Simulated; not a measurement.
# Ba2Ti2O6, PBE +U: a self-consistent calculation at fixed positions

Program: an electronic-structure code (development build), plane waves with its own PAW datasets. The cell matches entry 9014492 of the Crystallography Open Database, at 1.022 times its volume per atom.

## Input

Lengths are in Å, energies in eV and positions fractional. Keys for the starting density, mixing and convergence are left out.

```yaml
crystal:
  lattice:
    - [-4.01119402, 2.85747721, 2.86759886]
    - [0.0, -2.85747721, 2.86759886]
    - [-4.01119402, -2.85747721, -2.86759886]
  atoms:
    - { symbol: Ba, position: [0.0, 0.0, 0.0] }
    - { symbol: Ba, position: [0.5, 0.0, 0.5] }
    - { symbol: Ti, position: [0.0085, 0.517, 0.4915] }
    - { symbol: Ti, position: [0.5085, 0.517, 0.9915] }
    - { symbol: O, position: [0.2445, 0.489, 0.7555] }
    - { symbol: O, position: [0.7445, 0.489, 0.2555] }
    - { symbol: O, position: [0.002265, 0.99233, 0.497735] }
    - { symbol: O, position: [0.502265, 0.99233, 0.997735] }
    - { symbol: O, position: [0.246165, 0.50453, 0.253835] }
    - { symbol: O, position: [0.746165, 0.50453, 0.753835] }
kpoints:
  mp_grid: { grid: [3, 5, 3], shift: [0.5, 0.5, 0.5] }
magnetization:
  spin_polarized: true
scf:
  occupations: { method: methfessel_paxton, width: 0.0121 }
hamiltonian:
  pseudopotentials: { kind: paw }
  xc: pbe
  hubbard:
    projectors: all-electron-ortho-atomic
    sites: [{ species: Ti, l: d, u_eff: 2.97 }]
basis:
  ecutwfc: 420
```

## Result

- Free energy: -20313.9575 eV per cell, -2031.3958 eV per atom (its zero depends on the PAW datasets)
- Energy extrapolated to zero smearing: -20313.9575 eV per cell
- Valence electrons: 80
- k-points at the start of the run: 16
- Spin: collinear, with every site's spin moment under 0.01 μB

Electrons near each atom are the smooth valence density's integral over a sphere (radii in Å: Ba 1.40, Ti 1.40, O 0.95). The spheres may overlap, only waves up to 11 Å⁻¹ are summed, and the values aren't ionic charges.

| Atom | Electrons |
|---|---|
| Ba 1 | 7.44 |
| Ba 2 | 7.44 |
| Ti 3 | 11.57 |
| Ti 4 | 11.57 |
| O 5 | 5.71 |
| O 6 | 5.71 |
| O 7 | 5.71 |
| O 8 | 5.71 |
| O 9 | 5.71 |
| O 10 | 5.71 |

Long-wave Fourier components of the smooth valence density, as its integral over the cell times exp(-iG·r), in electrons:

| h k l | d, Å | Re | Im |
|---|---|---|---|
| 0 1 0 | 4.048 | -16.9 | 1.95 |
| 1 0 -1 | 4.048 | -16.9 | 1.95 |
| 1 0 1 | 4.011 | -16.9 | 0.00 |
| 1 1 -1 | 2.868 | 10.8 | -2.12 |
| 1 -1 -1 | 2.857 | 11.2 | 0.00 |
| 0 0 2 | 2.849 | 11.0 | 2.78 |
| 1 1 1 | 2.849 | 11.0 | -2.78 |
| 1 -1 1 | 2.849 | 11.0 | 2.78 |
| 2 0 0 | 2.849 | 11.0 | -2.78 |
| 0 1 -2 | 2.333 | 14.6 | 3.78 |
| 2 1 0 | 2.333 | 14.6 | 3.78 |
| 0 1 2 | 2.327 | 14.3 | 0.00 |
| 2 -1 0 | 2.327 | 14.3 | 0.00 |
| 0 2 0 | 2.024 | 29.9 | -0.91 |

This state isn't known to be the ground state.
